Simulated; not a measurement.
# I6Cs2Te, revPBE: a self-consistent calculation at fixed positions

Program: an electronic-structure code (development build), plane waves with its own PAW datasets. The cell is a slab in vacuum. It was generated, and needn't be a real material.

## Input

Lengths are in Å, energies in eV and positions fractional. Keys for the starting density, mixing and convergence are left out.

```yaml
crystal:
  lattice:
    - [8.51992, 0.0, 0.0]
    - [4.298246, 7.270192, 0.0]
    - [0.0, 0.0, 15.249787]
  atoms:
    - { symbol: I, position: [0.981141, 0.490956, 0.332174] }
    - { symbol: I, position: [0.528322, 0.969218, 0.359201] }
    - { symbol: I, position: [0.330253, 0.825955, 0.108728] }
    - { symbol: I, position: [0.906006, 0.294497, 0.115859] }
    - { symbol: I, position: [0.319736, 0.353067, 0.108746] }
    - { symbol: I, position: [0.008639, 0.010714, 0.319538] }
    - { symbol: Cs, position: [0.524808, 0.499743, 0.349866] }
    - { symbol: Cs, position: [0.824395, 0.853457, 0.104287] }
    - { symbol: Te, position: [0.153646, 0.147964, 0.22989] }
kpoints:
  mp_grid: { grid: [3, 3, 1], shift: [0.5, 0.0, 0.0] }
magnetization:
  spin_polarized: false
scf:
  occupations: { method: fermi_dirac }
  lower_state_search: "off"
hamiltonian:
  pseudopotentials: { kind: paw }
  xc: revpbe
basis:
  ecutwfc: 420
```

## Result

- Free energy: -63463.6165 eV per cell, -7051.5129 eV per atom (its zero depends on the PAW datasets)
- Energy extrapolated to zero smearing: -63463.6162 eV per cell
- Valence electrons: 136
- k-points at the start of the run: 5
- Spin: not polarised

Electrons near each atom are the smooth valence density's integral over a sphere (radii in Å: I 1.40, Cs 1.40, Te 1.40). The spheres may overlap, only waves up to 11 Å⁻¹ are summed, and the values aren't ionic charges.

| Atom | Electrons |
|---|---|
| I 1 | 15.08 |
| I 2 | 15.08 |
| I 3 | 15.08 |
| I 4 | 15.20 |
| I 5 | 15.09 |
| I 6 | 15.22 |
| Cs 7 | 6.68 |
| Cs 8 | 6.68 |
| Te 9 | 14.09 |

Long-wave Fourier components of the smooth valence density, as its integral over the cell times exp(-iG·r), in electrons:

| h k l | d, Å | Re | Im |
|---|---|---|---|
| 0 0 1 | 15.250 | 16.1 | -102 |
| 0 0 2 | 7.625 | -27.2 | -9.14 |
| 1 1 0 | 7.368 | -10.2 | -26.7 |
| 1 0 0 | 7.334 | 18.3 | -19.7 |
| 0 1 0 | 7.270 | 14.3 | -18.1 |
| 1 1 1 | 6.634 | -14.8 | 4.15 |
| 1 1 -1 | 6.634 | 31.6 | -12.0 |
| 1 0 1 | 6.609 | -13.6 | -33.2 |
| 1 0 -1 | 6.609 | 17.0 | 4.56 |
| 0 1 1 | 6.563 | -20.8 | -20.9 |
| 0 1 -1 | 6.563 | 10.9 | 5.11 |
| 1 1 2 | 5.298 | -2.68 | 2.92 |
| 1 1 -2 | 5.298 | 8.78 | 26.0 |
| 1 0 2 | 5.286 | -37.9 | 6.06 |

This state isn't known to be the ground state.
